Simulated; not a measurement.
# LaSi2, a composed functional: a self-consistent calculation at fixed positions

Program: an electronic-structure code (development build), plane waves with its own PAW datasets. The cell is a known structure type with other elements put in, at an estimated volume. It was generated, and needn't be a real material.

## Input

Lengths are in Å, energies in eV and positions fractional. Keys for the starting density, mixing and convergence are left out.

```yaml
crystal:
  lattice:
    - [1.908717, 3.305993, 0.0]
    - [-1.908717, 3.305993, 0.0]
    - [0.0, 0.0, 4.458318]
  atoms:
    - { symbol: La, position: [0.0, 0.0, 0.0] }
    - { symbol: Si, position: [0.3333, 0.3334, 0.5] }
    - { symbol: Si, position: [0.6666, 0.6667, 0.5] }
kpoints:
  mp_grid: { grid: [3, 3, 3], shift: [0, 0, 0] }
magnetization:
  spin_polarized: false
scf:
  occupations: { method: fermi_dirac }
hamiltonian:
  pseudopotentials: { kind: paw }
  xc: { exchange: pbesol, correlation: pbesol, exx: { coeff: 0.275 } }
basis:
  ecutwfc: 420
```

## Result

The hybrid ran on the mesh above. Its free energy and density were then corrected to a 5×5×4 mesh, by adding the change that a PBEsol run showed between the two meshes.

- Free energy: -7447.6378 eV per cell, -2482.5459 eV per atom (its zero depends on the PAW datasets)
- Valence electrons: 19
- k-points at the start of the run: 8
- Spin: not polarised

Electrons near each atom are the smooth valence density's integral over a sphere (radii in Å: La 1.40, Si 1.40). The spheres may overlap, only waves up to 11 Å⁻¹ are summed, and the values aren't ionic charges.

| Atom | Electrons |
|---|---|
| La 1 | 8.32 |
| Si 2 | 3.97 |
| Si 3 | 3.97 |

Long-wave Fourier components of the smooth valence density, as the integral over the cell of the density times exp(-iG·r), in electrons:

| h k l | d, Å | Re | Im |
|---|---|---|---|
| 0 0 1 | 4.458 | 2.09 | 0.00 |
| 0 1 0 | 3.306 | 3.24 | 0.00 |
| 1 0 0 | 3.306 | 3.24 | 0.00 |
| 1 1 0 | 3.306 | 3.24 | 0.00 |
| 0 1 1 | 2.655 | 3.82 | 0.00 |
| 0 1 -1 | 2.655 | 3.82 | 0.00 |
| 1 0 1 | 2.655 | 3.82 | 0.00 |
| 1 0 -1 | 2.655 | 3.82 | 0.00 |
| 1 1 1 | 2.655 | 3.82 | 0.00 |
| 1 1 -1 | 2.655 | 3.82 | 0.00 |
| 0 0 2 | 2.229 | 2.41 | 0.00 |
| 1 -1 0 | 1.909 | 0.99 | 0.00 |
| 1 2 0 | 1.909 | 0.99 | 0.00 |
| 2 1 0 | 1.909 | 0.99 | 0.00 |

This state isn't known to be the ground state.
